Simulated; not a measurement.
# Zr2P2, PBE: a self-consistent calculation at fixed positions

Program: an electronic-structure code (development build), plane waves with its own PAW datasets. The cell is strained, with displaced atoms. It was generated, and needn't be a real material.

## Input

Lengths are in Å, energies in eV and positions fractional. Keys for the starting density, mixing and convergence are left out.

```yaml
crystal:
  lattice:
    - [-2.661794, 5.202005, 2.736714]
    - [2.690478, -0.001808, 2.769015]
    - [2.624322, 2.550092, 0.064348]
  atoms:
    - { symbol: Zr, position: [0.984852, 0.026838, 0.987792] }
    - { symbol: Zr, position: [0.491549, 0.515535, 0.020704] }
    - { symbol: P, position: [0.232292, 0.724311, 0.521354] }
    - { symbol: P, position: [0.766603, 0.232089, 0.507723] }
kpoints:
  mp_grid: { grid: [3, 6, 6], shift: [0.0, 0.5, 0.5] }
magnetization:
  spin_polarized: false
scf:
  occupations: { method: cold, width: 0.2339 }
  lower_state_search: "off"
hamiltonian:
  pseudopotentials: { kind: paw }
  xc: pbe
basis:
  ecutwfc: 420
```

## Result

- Free energy: -9883.9519 eV per cell, -2470.9880 eV per atom (its zero depends on the PAW datasets)
- Energy extrapolated to zero smearing: -9883.9514 eV per cell
- Valence electrons: 34
- k-points at the start of the run: 54
- Spin: not polarised

Electrons near each atom are the smooth valence density's integral over a sphere (radii in Å: Zr 1.40, P 1.39). The spheres may overlap, only waves up to 11 Å⁻¹ are summed, and the values aren't ionic charges.

| Atom | Electrons |
|---|---|
| Zr 1 | 10.25 |
| Zr 2 | 10.02 |
| P 3 | 4.84 |
| P 4 | 4.95 |

Long-wave Fourier components of the smooth valence density, as its integral over the cell times exp(-iG·r), in electrons:

| h k l | d, Å | Re | Im |
|---|---|---|---|
| 1 0 0 | 6.137 | 0.84 | 0.42 |
| 0 1 0 | 3.279 | -0.14 | -0.49 |
| 0 1 1 | 3.208 | 0.10 | 0.86 |
| 1 -1 0 | 3.091 | 8.05 | 3.11 |
| 1 0 1 | 3.090 | -0.30 | 1.57 |
| 1 1 1 | 3.086 | 8.21 | -1.26 |
| 2 0 0 | 3.068 | 8.19 | 1.80 |
| 0 0 1 | 2.990 | 8.05 | 0.04 |
| 1 1 0 | 2.728 | 13.3 | -0.23 |
| 1 -1 -1 | 2.649 | 12.4 | 2.21 |
| 2 0 1 | 2.575 | 11.7 | 0.94 |
| 2 1 1 | 2.455 | -0.40 | 0.97 |
| 2 -1 0 | 2.429 | -0.55 | 0.73 |
| 1 0 -1 | 2.411 | -0.20 | -0.76 |

This state isn't known to be the ground state.
